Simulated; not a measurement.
# Cu2Cr4S8, r2SCAN: a self-consistent calculation at fixed positions

Program: an electronic-structure code (development build), plane waves with its own PAW datasets. The cell is a slab in vacuum. It was generated, and needn't be a real material.

## Input

Lengths are in Å, energies in eV and positions fractional. Keys for the starting density, mixing and convergence are left out.

```yaml
crystal:
  lattice:
    - [6.896786, 0.0, 0.0]
    - [3.442637, 5.859173, 0.0]
    - [0.0, 0.0, 21.31140232]
  atoms:
    - { symbol: Cu, position: [0.052527, 0.088283, 0.43193243] }
    - { symbol: Cu, position: [0.365213, 0.458202, 0.50069058] }
    - { symbol: Cr, position: [0.833103, 0.969309, 0.59673953] }
    - { symbol: Cr, position: [0.861856, 0.442499, 0.59434484] }
    - { symbol: Cr, position: [0.367332, 0.942445, 0.60115248] }
    - { symbol: Cr, position: [0.717667, 0.760128, 0.48069556] }
    - { symbol: S, position: [0.566309, 0.619689, 0.53716272] }
    - { symbol: S, position: [0.914056, 0.456865, 0.40850753] }
    - { symbol: S, position: [0.012188, 0.614068, 0.54180112] }
    - { symbol: S, position: [0.062283, 0.093477, 0.55194521] }
    - { symbol: S, position: [0.561495, 0.079185, 0.54214032] }
    - { symbol: S, position: [0.913858, 0.898764, 0.39884752] }
    - { symbol: S, position: [0.440837, 0.412251, 0.40324964] }
    - { symbol: S, position: [0.471361, 0.90537, 0.40307902] }
kpoints:
  mp_grid: { grid: [3, 3, 1], shift: [0.0, 0.0, 0.0] }
magnetization:
  spin_polarized: false
scf:
  occupations: { method: gaussian, width: 0.0255 }
  lower_state_search: "off"
hamiltonian:
  pseudopotentials: { kind: paw }
  xc: r2scan
efield:
  axis: 3
  dipole_correction: true
basis:
  ecutwfc: 500
```

## Result

- Free energy: -34031.3977 eV per cell, -2430.8141 eV per atom (its zero depends on the PAW datasets)
- Energy extrapolated to zero smearing: -34031.3940 eV per cell
- Valence electrons: 142
- k-points at the start of the run: 5
- Spin: not polarised

Electrons near each atom are the smooth valence density's integral over a sphere (radii in Å: Cu 1.40, Cr 1.40, S 1.32). The spheres may overlap, only waves up to 11 Å⁻¹ are summed, and the values aren't ionic charges.

| Atom | Electrons |
|---|---|
| Cu 1 | 18.67 |
| Cu 2 | 18.83 |
| Cr 3 | 13.56 |
| Cr 4 | 13.56 |
| Cr 5 | 13.41 |
| Cr 6 | 14.07 |
| S 7 | 5.73 |
| S 8 | 5.13 |
| S 9 | 5.62 |
| S 10 | 5.63 |
| S 11 | 5.75 |
| S 12 | 5.16 |
| S 13 | 5.04 |
| S 14 | 5.10 |

Long-wave Fourier components of the smooth valence density, as the integral over the cell of the density times exp(-iG·r), in electrons:

| h k l | d, Å | Re | Im |
|---|---|---|---|
| 0 0 1 | 21.311 | -126 | 7.19 |
| 0 0 2 | 10.656 | 84.4 | -11.3 |
| 0 0 3 | 7.104 | -34.1 | 10.6 |
| 1 0 0 | 5.946 | 7.70 | 8.30 |
| 1 1 0 | 5.941 | -1.98 | -10.8 |
| 0 1 0 | 5.859 | 10.9 | 4.19 |
| 1 0 1 | 5.728 | -11.1 | -8.90 |
| 1 0 -1 | 5.728 | 0.25 | -3.89 |
| 1 1 1 | 5.723 | 3.76 | 2.47 |
| 1 1 -1 | 5.723 | -0.59 | 12.9 |
| 0 1 1 | 5.649 | -9.89 | -2.07 |
| 0 1 -1 | 5.649 | -4.12 | -5.76 |
| 0 0 4 | 5.328 | -7.43 | -5.18 |
| 1 0 2 | 5.192 | 8.63 | 6.48 |

This state isn't known to be the ground state. Spin polarisation was switched off, and a magnetic state may lie much lower.
